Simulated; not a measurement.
# Rb2NaF6, r2SCAN: a self-consistent calculation at fixed positions

Program: an electronic-structure code (development build), plane waves with its own PAW datasets. The cell is a crystal's, with a point defect. It was generated, and needn't be a real material.

## Input

Lengths are in Å, energies in eV and positions fractional. Keys for the starting density, mixing and convergence are left out.

```yaml
crystal:
  lattice:
    - [-0.00202, 4.599839, 4.672486]
    - [4.55386, 0.021021, 4.649445]
    - [4.5049, 4.527838, 0.069981]
  atoms:
    - { symbol: Rb, position: [0.252984, 0.255833, 0.250902] }
    - { symbol: Rb, position: [0.766019, 0.746952, 0.745687] }
    - { symbol: Na, position: [0.503715, 0.497328, 0.497463] }
    - { symbol: F, position: [0.756232, 0.249598, 0.231574] }
    - { symbol: F, position: [0.237355, 0.764587, 0.235884] }
    - { symbol: F, position: [0.236128, 0.764018, 0.76731] }
    - { symbol: F, position: [0.757385, 0.241632, 0.766808] }
    - { symbol: F, position: [0.22996, 0.241414, 0.75774] }
    - { symbol: F, position: [0.755765, 0.75694, 0.242994] }
kpoints:
  mp_grid: { grid: [4, 4, 4], shift: [0.0, 0.5, 0.0] }
magnetization:
  spin_polarized: false
scf:
  occupations: { method: cold, width: 0.0795 }
  lower_state_search: "off"
hamiltonian:
  pseudopotentials: { kind: paw }
  xc: r2scan
total_charge: 1
basis:
  ecutwfc: 500
```

## Result

- Free energy: -12896.8970 eV per cell, -1432.9886 eV per atom (its zero depends on the PAW datasets)
- Energy extrapolated to zero smearing: -12896.8869 eV per cell
- Valence electrons: 68
- k-points at the start of the run: 32
- Spin: not polarised

Electrons near each atom are the smooth valence density's integral over a sphere (radii in Å: Rb 1.40, Na 1.40, F 0.96). The spheres may overlap, only waves up to 11 Å⁻¹ are summed, and the values aren't ionic charges.

| Atom | Electrons |
|---|---|
| Rb 1 | 7.41 |
| Rb 2 | 7.41 |
| Na 3 | 8.25 |
| F 4 | 6.41 |
| F 5 | 6.40 |
| F 6 | 6.40 |
| F 7 | 6.40 |
| F 8 | 6.40 |
| F 9 | 6.41 |

Long-wave Fourier components of the smooth valence density, as its integral over the cell times exp(-iG·r), in electrons:

| h k l | d, Å | Re | Im |
|---|---|---|---|
| 1 0 0 | 5.313 | -4.52 | 0.25 |
| 1 1 1 | 5.309 | -4.26 | -0.06 |
| 0 1 0 | 5.278 | -5.97 | -0.17 |
| 0 0 1 | 5.203 | -4.63 | -0.15 |
| 1 1 0 | 4.625 | 8.04 | -0.11 |
| 1 0 1 | 4.552 | 8.10 | 1.33 |
| 0 1 1 | 4.530 | 8.13 | 0.40 |
| 2 1 1 | 3.278 | 5.21 | -2.17 |
| 1 2 1 | 3.253 | 5.11 | -0.72 |
| 1 -1 0 | 3.229 | 5.01 | -1.44 |
| 1 0 -1 | 3.220 | 5.03 | -1.38 |
| 0 1 -1 | 3.212 | 4.96 | -0.65 |
| 1 1 2 | 3.193 | 5.15 | 0.60 |
| 2 2 1 | 2.800 | -6.98 | -0.28 |

This state isn't known to be the ground state.
